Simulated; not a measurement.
# O2H2La2, B3LYP5: a self-consistent calculation at fixed positions

Program: an electronic-structure code (development build), plane waves with its own PAW datasets. The cell is a known structure type with other elements put in, at an estimated volume. It was generated, and needn't be a real material.

## Input

Lengths are in Å, energies in eV and positions fractional. Keys for the starting density, mixing and convergence are left out.

```yaml
crystal:
  lattice:
    - [4.328504, 0.0, 0.0]
    - [0.0, 4.328504, 0.0]
    - [0.0, 0.0, 5.290394]
  atoms:
    - { symbol: O, position: [0.0, 0.5, 0.1941] }
    - { symbol: O, position: [0.5, 0.0, 0.8059] }
    - { symbol: H, position: [0.0, 0.5, 0.4072] }
    - { symbol: H, position: [0.5, 0.0, 0.5928] }
    - { symbol: La, position: [0.0, 0.0, 0.0] }
    - { symbol: La, position: [0.5, 0.5, 0.0] }
kpoints:
  mp_grid: { grid: [3, 3, 2], shift: [0, 0, 0] }
magnetization:
  spin_polarized: false
scf:
  occupations: { method: fermi_dirac }
hamiltonian:
  pseudopotentials: { kind: paw }
  xc: b3lyp5
basis:
  ecutwfc: 420
```

## Result

The hybrid ran on the mesh above. Its free energy and density were then corrected to a 4×4×4 mesh, by adding the change that a BLYP run showed between the two meshes.

- Free energy: -13687.4973 eV per cell, -2281.2495 eV per atom (its zero depends on the PAW datasets)
- Valence electrons: 36
- k-points at the start of the run: 6
- Spin: not polarised

Electrons near each atom are the smooth valence density's integral over a sphere (radii in Å: O 0.95, H 0.66, La 1.40). The spheres may overlap, only waves up to 11 Å⁻¹ are summed, and the values aren't ionic charges.

| Atom | Electrons |
|---|---|
| O 1 | 5.87 |
| O 2 | 5.87 |
| H 3 | 0.71 |
| H 4 | 0.71 |
| La 5 | 8.49 |
| La 6 | 8.49 |

Long-wave Fourier components of the smooth valence density, as its integral over the cell times exp(-iG·r), in electrons:

| h k l | d, Å | Re | Im |
|---|---|---|---|
| 0 0 1 | 5.290 | 17.7 | 0.00 |
| 0 1 1 | 3.350 | 0.00 | 9.44 |
| 0 1 -1 | 3.350 | 0.00 | -9.44 |
| 1 0 1 | 3.350 | 0.00 | -9.44 |
| 1 0 -1 | 3.350 | 0.00 | 9.44 |
| 1 1 0 | 3.061 | -2.17 | 0.00 |
| 1 -1 0 | 3.061 | -2.17 | 0.00 |
| 1 1 1 | 2.649 | 4.35 | 0.00 |
| 1 1 -1 | 2.649 | 4.35 | 0.00 |
| 1 -1 1 | 2.649 | 4.35 | 0.00 |
| 1 -1 -1 | 2.649 | 4.35 | 0.00 |
| 0 0 2 | 2.645 | 0.49 | 0.00 |
| 0 1 2 | 2.257 | 0.00 | 4.04 |
| 0 1 -2 | 2.257 | 0.00 | -4.04 |

This state isn't known to be the ground state.
